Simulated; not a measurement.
# P8Sc6Ir2, a composed functional: a self-consistent calculation at fixed positions

Program: an electronic-structure code (development build), plane waves with its own PAW datasets. The cell is a known structure type with other elements put in, at an estimated volume. It was generated, and needn't be a real material.

## Input

Lengths are in Å, energies in eV and positions fractional. Keys for the starting density, mixing and convergence are left out.

```yaml
crystal:
  lattice:
    - [6.355656, 0.0, 0.0]
    - [3.177828, -6.946887, 0.0]
    - [1.682371, 0.0, -6.128709]
  atoms:
    - { symbol: P, position: [0.2901, 0.2582, 0.9187] }
    - { symbol: P, position: [0.4517, 0.2582, 0.0813] }
    - { symbol: P, position: [0.7099, 0.7418, 0.0813] }
    - { symbol: P, position: [0.5483, 0.7418, 0.9187] }
    - { symbol: P, position: [0.0466, 0.7438, 0.4184] }
    - { symbol: P, position: [0.2096, 0.7438, 0.5816] }
    - { symbol: P, position: [0.9534, 0.2562, 0.5816] }
    - { symbol: P, position: [0.7904, 0.2562, 0.4184] }
    - { symbol: Sc, position: [0.18953, 0.62094, 0.0] }
    - { symbol: Sc, position: [0.81047, 0.37906, 0.0] }
    - { symbol: Sc, position: [0.30846, 0.38308, 0.5] }
    - { symbol: Sc, position: [0.69154, 0.61692, 0.5] }
    - { symbol: Sc, position: [0.761, 0.0, 0.7621] }
    - { symbol: Sc, position: [0.239, 0.0, 0.2379] }
    - { symbol: Ir, position: [0.27099, 0.0, 0.72876] }
    - { symbol: Ir, position: [0.72901, 0.0, 0.27124] }
kpoints:
  mp_grid: { grid: [3, 3, 3], shift: [0.0, 0.0, 0.5] }
magnetization:
  spin_polarized: false
scf:
  occupations: { method: fermi_dirac }
  lower_state_search: "off"
hamiltonian:
  pseudopotentials: { kind: paw }
  xc: { exchange: pbe, correlation: lyp }
basis:
  ecutwfc: 420
```

## Result

- Free energy: -42714.0657 eV per cell, -2669.6291 eV per atom (its zero depends on the PAW datasets)
- Energy extrapolated to zero smearing: -42713.9198 eV per cell
- Valence electrons: 140
- k-points at the start of the run: 10
- Spin: not polarised

Electrons near each atom are the smooth valence density's integral over a sphere (radii in Å: P 1.39, Sc 1.40, Ir 1.40). The spheres may overlap, only waves up to 11 Å⁻¹ are summed, and the values aren't ionic charges.

| Atom | Electrons |
|---|---|
| P 1 | 5.77 |
| P 2 | 5.77 |
| P 3 | 5.77 |
| P 4 | 5.77 |
| P 5 | 5.76 |
| P 6 | 5.76 |
| P 7 | 5.76 |
| P 8 | 5.76 |
| Sc 9 | 9.67 |
| Sc 10 | 9.67 |
| Sc 11 | 9.67 |
| Sc 12 | 9.67 |
| Sc 13 | 9.65 |
| Sc 14 | 9.65 |
| Ir 15 | 16.04 |
| Ir 16 | 16.04 |

Long-wave Fourier components of the smooth valence density, as its integral over the cell times exp(-iG·r), in electrons:

| h k l | d, Å | Re | Im |
|---|---|---|---|
| 0 1 0 | 6.947 | 20.0 | 0.00 |
| 0 0 1 | 6.129 | -2.52 | 0.00 |
| 1 0 0 | 5.608 | -2.29 | 0.00 |
| 1 1 0 | 5.608 | -2.29 | 0.00 |
| 1 0 1 | 4.750 | 13.2 | 0.00 |
| 1 1 1 | 4.750 | 13.2 | 0.00 |
| 0 1 1 | 4.596 | -2.15 | 0.00 |
| 0 1 -1 | 4.596 | -2.15 | 0.00 |
| 1 0 -1 | 3.713 | -11.5 | 0.00 |
| 1 1 -1 | 3.713 | -11.5 | 0.00 |
| 1 2 0 | 3.695 | -2.23 | 0.00 |
| 1 -1 0 | 3.695 | -2.23 | 0.00 |
| 0 2 0 | 3.473 | 19.9 | 0.00 |
| 1 2 1 | 3.414 | -9.06 | 0.00 |

This state isn't known to be the ground state.
